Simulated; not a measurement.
# Ba3In2Cl2O5, r2SCAN: a self-consistent calculation at fixed positions

Program: an electronic-structure code (development build), plane waves with its own PAW datasets. The cell is a known structure type with other elements put in, then strained and with its atoms displaced. It was generated, and needn't be a real material.

## Input

Lengths are in Å, energies in eV and positions fractional. Keys for the starting density, mixing and convergence are left out.

```yaml
crystal:
  lattice:
    - [0.017969, 4.075275, -0.014941]
    - [4.059908, 0.017969, 0.005739]
    - [2.021499, 2.092021, -12.479711]
  atoms:
    - { symbol: Ba, position: [0.496181, 0.509589, 0.99937] }
    - { symbol: Ba, position: [0.364002, 0.332167, 0.313996] }
    - { symbol: Ba, position: [0.647738, 0.642069, 0.691548] }
    - { symbol: In, position: [0.074967, 0.079225, 0.843121] }
    - { symbol: In, position: [0.928606, 0.926101, 0.159916] }
    - { symbol: Cl, position: [0.205824, 0.193164, 0.588676] }
    - { symbol: Cl, position: [0.788088, 0.791995, 0.4148] }
    - { symbol: O, position: [0.573556, 0.087885, 0.824967] }
    - { symbol: O, position: [0.100676, 0.584991, 0.827223] }
    - { symbol: O, position: [0.409784, 0.904334, 0.180396] }
    - { symbol: O, position: [0.902542, 0.423124, 0.17567] }
    - { symbol: O, position: [0.993543, 0.991298, 0.000613] }
kpoints:
  mp_grid: { grid: [5, 5, 2], shift: [0.0, 0.5, 0.5] }
magnetization:
  spin_polarized: false
scf:
  occupations: { method: fermi_dirac }
  lower_state_search: "off"
hamiltonian:
  pseudopotentials: { kind: paw }
  xc: r2scan
basis:
  ecutwfc: 500
```

## Result

- Free energy: -34142.9203 eV per cell, -2845.2434 eV per atom (its zero depends on the PAW datasets)
- Energy extrapolated to zero smearing: -34142.9203 eV per cell
- Valence electrons: 100
- k-points at the start of the run: 25
- Spin: not polarised

Electrons near each atom are the smooth valence density's integral over a sphere (radii in Å: Ba 1.40, In 1.40, Cl 1.28, O 0.95). The spheres may overlap, only waves up to 11 Å⁻¹ are summed, and the values aren't ionic charges.

| Atom | Electrons |
|---|---|
| Ba 1 | 7.38 |
| Ba 2 | 7.44 |
| Ba 3 | 7.45 |
| In 4 | 12.15 |
| In 5 | 12.10 |
| Cl 6 | 6.27 |
| Cl 7 | 6.27 |
| O 8 | 5.79 |
| O 9 | 5.79 |
| O 10 | 5.78 |
| O 11 | 5.79 |
| O 12 | 5.83 |

Long-wave Fourier components of the smooth valence density, as its integral over the cell times exp(-iG·r), in electrons:

| h k l | d, Å | Re | Im |
|---|---|---|---|
| 0 0 1 | 12.475 | 21.0 | -0.02 |
| 0 0 2 | 6.237 | -14.7 | 0.79 |
| 0 0 3 | 4.158 | -18.1 | 0.81 |
| 1 0 1 | 4.027 | 14.2 | -0.46 |
| 1 0 0 | 4.017 | 11.7 | -0.37 |
| 0 1 0 | 4.009 | 13.0 | 0.44 |
| 0 1 1 | 4.005 | 12.7 | 0.23 |
| 1 0 2 | 3.670 | 5.37 | -0.62 |
| 0 1 -1 | 3.652 | 3.54 | 1.04 |
| 1 0 -1 | 3.649 | 4.11 | -0.20 |
| 0 1 2 | 3.644 | 4.62 | 0.68 |
| 1 0 3 | 3.168 | -5.59 | 0.92 |
| 0 1 -2 | 3.154 | -5.41 | 0.31 |
| 1 0 -2 | 3.145 | -4.51 | 1.07 |

This state isn't known to be the ground state.
